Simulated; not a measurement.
# Os2LuSi2Li4Ir2In2, a composed functional: a self-consistent calculation at fixed positions

Program: an electronic-structure code (development build), plane waves with its own PAW datasets. The cell is a stack of two films. It was generated, and needn't be a real material.

## Input

Lengths are in Å, energies in eV and positions fractional. Keys for the starting density, mixing and convergence are left out.

```yaml
crystal:
  lattice:
    - [4.277423, -0.051581, -0.082236]
    - [2.193122, -4.536591, -0.075778]
    - [-0.225885, 0.090252, 12.238587]
  atoms:
    - { symbol: Os, position: [0.992185, 0.416587, 0.042793] }
    - { symbol: Os, position: [0.4107, 0.595295, 0.207944] }
    - { symbol: Lu, position: [0.112524, 0.175081, 0.293166] }
    - { symbol: Si, position: [0.828428, 0.769711, 0.169858] }
    - { symbol: Si, position: [0.614908, 0.198332, 0.090014] }
    - { symbol: Li, position: [0.11898, 0.026798, 0.495961] }
    - { symbol: Li, position: [0.487451, 0.354901, 0.781974] }
    - { symbol: Li, position: [0.816436, 0.678899, 0.640092] }
    - { symbol: Li, position: [0.109825, 0.044834, 0.921648] }
    - { symbol: Ir, position: [0.804012, 0.705295, 0.423642] }
    - { symbol: Ir, position: [0.128507, 0.035209, 0.709977] }
    - { symbol: In, position: [0.451144, 0.367477, 0.563951] }
    - { symbol: In, position: [0.819891, 0.688154, 0.847136] }
kpoints:
  mp_grid: { grid: [5, 4, 2], shift: [0.0, 0.5, 0.0] }
magnetization:
  spin_polarized: false
scf:
  occupations: { method: methfessel_paxton, width: 0.0283 }
  lower_state_search: "off"
hamiltonian:
  pseudopotentials: { kind: paw }
  xc:
    exchange: { pbe: { weight: 1.0, kappa: 0.902, mu: 0.1698 } }
    correlation: pbesol
basis:
  ecutwfc: 420
```

## Result

- Free energy: -74288.8704 eV per cell, -5714.5285 eV per atom (its zero depends on the PAW datasets)
- Energy extrapolated to zero smearing: -74288.8703 eV per cell
- Valence electrons: 137
- k-points at the start of the run: 20
- Spin: not polarised

Electrons near each atom are the smooth valence density's integral over a sphere (radii in Å: Os 1.40, Lu 1.40, Si 1.40, Li 1.40, Ir 1.40, In 1.40). The spheres may overlap, only waves up to 11 Å⁻¹ are summed, and the values aren't ionic charges.

| Atom | Electrons |
|---|---|
| Os 1 | 15.06 |
| Os 2 | 15.12 |
| Lu 3 | 22.90 |
| Si 4 | 4.36 |
| Si 5 | 3.99 |
| Li 6 | 2.99 |
| Li 7 | 2.84 |
| Li 8 | 2.99 |
| Li 9 | 3.14 |
| Ir 10 | 15.68 |
| Ir 11 | 15.71 |
| In 12 | 11.38 |
| In 13 | 11.50 |

Long-wave Fourier components of the smooth valence density, as its integral over the cell times exp(-iG·r), in electrons:

| h k l | d, Å | Re | Im |
|---|---|---|---|
| 0 0 1 | 12.231 | -7.29 | -17.8 |
| 0 0 2 | 6.115 | -19.0 | 0.42 |
| 0 1 0 | 4.510 | -9.56 | -6.49 |
| 0 1 -1 | 4.251 | -3.19 | -10.6 |
| 0 1 1 | 4.212 | -17.4 | 9.69 |
| 0 0 3 | 4.077 | 5.20 | 2.13 |
| 1 1 0 | 3.898 | -13.2 | -25.6 |
| 1 0 0 | 3.828 | 25.6 | -8.07 |
| 1 1 -1 | 3.758 | 9.22 | -6.50 |
| 1 0 -1 | 3.682 | 15.1 | 4.89 |
| 1 1 1 | 3.672 | -15.3 | -1.10 |
| 0 1 -2 | 3.655 | -7.25 | -3.14 |
| 1 0 1 | 3.625 | -1.49 | -0.49 |
| 0 1 2 | 3.605 | -28.5 | 13.0 |

This state isn't known to be the ground state.
